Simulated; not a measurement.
# As2Li6, PBE: a self-consistent calculation at fixed positions

Program: an electronic-structure code (development build), plane waves with its own PAW datasets. The cell matches entry 1010288 of the Crystallography Open Database, at 0.981 times its volume per atom.

## Input

Lengths are in Å, energies in eV and positions fractional. Keys for the starting density, mixing and convergence are left out.

```yaml
crystal:
  lattice:
    - [2.179247, 3.774563, 0.0]
    - [-2.179247, 3.774563, 0.0]
    - [0.0, 0.0, 7.759251]
  atoms:
    - { symbol: As, position: [0.3333, 0.3334, 0.25] }
    - { symbol: As, position: [0.6666, 0.6667, 0.75] }
    - { symbol: Li, position: [0.0, 0.0, 0.25] }
    - { symbol: Li, position: [0.0, 0.0, 0.75] }
    - { symbol: Li, position: [0.3333, 0.3334, 0.597] }
    - { symbol: Li, position: [0.6666, 0.6667, 0.097] }
    - { symbol: Li, position: [0.3333, 0.3334, 0.903] }
    - { symbol: Li, position: [0.6667, 0.6667, 0.403] }
kpoints:
  mp_grid: { grid: [5, 5, 3], shift: [0.0, 0.0, 0.0] }
magnetization:
  spin_polarized: false
scf:
  occupations: { method: fermi_dirac, width: 0.0732 }
  lower_state_search: "off"
hamiltonian:
  pseudopotentials: { kind: paw }
  xc: pbe
basis:
  ecutwfc: 420
```

## Result

- Free energy: -10946.0691 eV per cell, -1368.2586 eV per atom (its zero depends on the PAW datasets)
- Energy extrapolated to zero smearing: -10946.0691 eV per cell
- Valence electrons: 48
- k-points at the start of the run: 38
- Spin: not polarised

Electrons near each atom are the smooth valence density's integral over a sphere (radii in Å: As 1.40, Li 1.40). The spheres may overlap, only waves up to 11 Å⁻¹ are summed, and the values aren't ionic charges.

| Atom | Electrons |
|---|---|
| As 1 | 14.15 |
| As 2 | 14.15 |
| Li 3 | 2.90 |
| Li 4 | 2.90 |
| Li 5 | 2.72 |
| Li 6 | 2.72 |
| Li 7 | 2.72 |
| Li 8 | 2.72 |

Long-wave Fourier components of the smooth valence density, as its integral over the cell times exp(-iG·r), in electrons:

| h k l | d, Å | Re | Im |
|---|---|---|---|
| 0 0 2 | 3.880 | -25.0 | 0.00 |
| 0 1 0 | 3.775 | -11.6 | 0.00 |
| 1 0 0 | 3.775 | -11.6 | 0.00 |
| 1 1 0 | 3.775 | -11.6 | 0.00 |
| 0 1 1 | 3.394 | -15.0 | 0.00 |
| 0 1 -1 | 3.394 | 15.0 | 0.00 |
| 1 0 1 | 3.394 | -15.0 | -0.01 |
| 1 0 -1 | 3.394 | 15.0 | 0.00 |
| 1 1 1 | 3.394 | 15.0 | 0.00 |
| 1 1 -1 | 3.394 | -15.0 | 0.00 |
| 0 1 2 | 2.705 | 4.59 | 0.00 |
| 0 1 -2 | 2.705 | 4.59 | 0.00 |
| 1 0 2 | 2.705 | 4.59 | 0.00 |
| 1 0 -2 | 2.705 | 4.59 | 0.00 |

This state isn't known to be the ground state.
